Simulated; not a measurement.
# RbF, HSE06: a self-consistent calculation at fixed positions

Program: an electronic-structure code (development build), plane waves with its own PAW datasets. The cell matches entry 9008708 of the Crystallography Open Database, at 0.983 times its volume per atom.

## Input

Lengths are in Å, energies in eV and positions fractional. Keys for the starting density, mixing and convergence are left out.

```yaml
crystal:
  lattice:
    - [0.0, 2.803968, 2.803968]
    - [2.803968, 0.0, 2.803968]
    - [2.803968, 2.803968, 0.0]
  atoms:
    - { symbol: Rb, position: [0.0, 0.0, 0.0] }
    - { symbol: F, position: [0.5, 0.5, 0.5] }
kpoints:
  mp_grid: { grid: [3, 3, 3], shift: [0, 0, 0] }
magnetization:
  spin_polarized: false
scf:
  occupations: { method: fermi_dirac, width: 0.0119 }
hamiltonian:
  pseudopotentials: { kind: paw }
  xc: hse06
basis:
  ecutwfc: 420
```

## Result

The hybrid ran on the mesh above. Its free energy and density were then corrected to a 6×6×6 mesh, by adding the change that a PBE run showed between the two meshes.

- Free energy: -4080.5133 eV per cell, -2040.2567 eV per atom (its zero depends on the PAW datasets)
- Valence electrons: 16
- k-points at the start of the run: 4
- Spin: not polarised

Electrons near each atom are the smooth valence density's integral over a sphere (radii in Å: Rb 1.40, F 0.96). The spheres may overlap, only waves up to 11 Å⁻¹ are summed, and the values aren't ionic charges.

| Atom | Electrons |
|---|---|
| Rb 1 | 7.49 |
| F 2 | 6.73 |

Long-wave Fourier components of the smooth valence density, as its integral over the cell times exp(-iG·r), in electrons:

| h k l | d, Å | Re | Im |
|---|---|---|---|
| 1 1 1 | 3.238 | -1.25 | 0.00 |
| 0 1 0 | 3.238 | -1.25 | 0.00 |
| 1 0 0 | 3.238 | -1.25 | 0.00 |
| 0 0 1 | 3.238 | -1.25 | 0.00 |
| 0 1 1 | 2.804 | 9.25 | 0.00 |
| 1 0 1 | 2.804 | 9.25 | 0.00 |
| 1 1 0 | 2.804 | 9.25 | 0.00 |
| 1 2 1 | 1.983 | 5.72 | 0.00 |
| 2 1 1 | 1.983 | 5.72 | 0.00 |
| 0 1 -1 | 1.983 | 5.72 | 0.00 |
| 1 0 -1 | 1.983 | 5.72 | 0.00 |
| 1 1 2 | 1.983 | 5.72 | 0.00 |
| 1 -1 0 | 1.983 | 5.72 | 0.00 |
| 0 2 1 | 1.691 | -2.24 | 0.00 |

This state isn't known to be the ground state.
